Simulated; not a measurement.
# C2Ir, PBE: a self-consistent calculation at fixed positions

Program: an electronic-structure code (development build), plane waves with its own PAW datasets. The cell is a known structure type with other elements put in, at an estimated volume. It was generated, and needn't be a real material.

## Input

Lengths are in Å, energies in eV and positions fractional. Keys for the starting density, mixing and convergence are left out.

```yaml
crystal:
  lattice:
    - [0.0, 2.547218, 2.547218]
    - [2.547218, 0.0, 2.547218]
    - [2.547218, 2.547218, 0.0]
  atoms:
    - { symbol: C, position: [0.25, 0.25, 0.25] }
    - { symbol: C, position: [0.75, 0.75, 0.75] }
    - { symbol: Ir, position: [0.0, 0.0, 0.0] }
kpoints:
  mp_grid: { grid: [6, 6, 6], shift: [0.0, 0.0, 0.0] }
magnetization:
  spin_polarized: false
scf:
  occupations: { method: fermi_dirac, width: 0.0662 }
  lower_state_search: "off"
hamiltonian:
  pseudopotentials: { kind: paw }
  xc: pbe
basis:
  ecutwfc: 420
```

## Result

- Free energy: -12431.6217 eV per cell, -4143.8739 eV per atom (its zero depends on the PAW datasets)
- Energy extrapolated to zero smearing: -12431.6027 eV per cell
- Valence electrons: 25
- k-points at the start of the run: 16
- Spin: not polarised

Electrons near each atom are the smooth valence density's integral over a sphere (radii in Å: C 1.06, Ir 1.40). The spheres may overlap, only waves up to 11 Å⁻¹ are summed, and the values aren't ionic charges.

| Atom | Electrons |
|---|---|
| C 1 | 3.56 |
| C 2 | 3.56 |
| Ir 3 | 16.29 |

Long-wave Fourier components of the smooth valence density, as its integral over the cell times exp(-iG·r), in electrons:

| h k l | d, Å | Re | Im |
|---|---|---|---|
| 0 0 1 | 2.941 | 9.67 | 0.00 |
| 0 1 0 | 2.941 | 9.67 | 0.00 |
| 1 0 0 | 2.941 | 9.67 | 0.00 |
| 1 1 1 | 2.941 | 9.67 | 0.00 |
| 0 1 1 | 2.547 | 4.61 | 0.00 |
| 1 0 1 | 2.547 | 4.61 | 0.00 |
| 1 1 0 | 2.547 | 4.61 | 0.00 |
| 0 1 -1 | 1.801 | 6.24 | 0.00 |
| 1 0 -1 | 1.801 | 6.24 | 0.00 |
| 1 1 2 | 1.801 | 6.24 | 0.00 |
| 1 2 1 | 1.801 | 6.24 | 0.00 |
| 1 -1 0 | 1.801 | 6.24 | 0.00 |
| 2 1 1 | 1.801 | 6.24 | 0.00 |
| 0 1 2 | 1.536 | 3.05 | 0.00 |

This state isn't known to be the ground state.
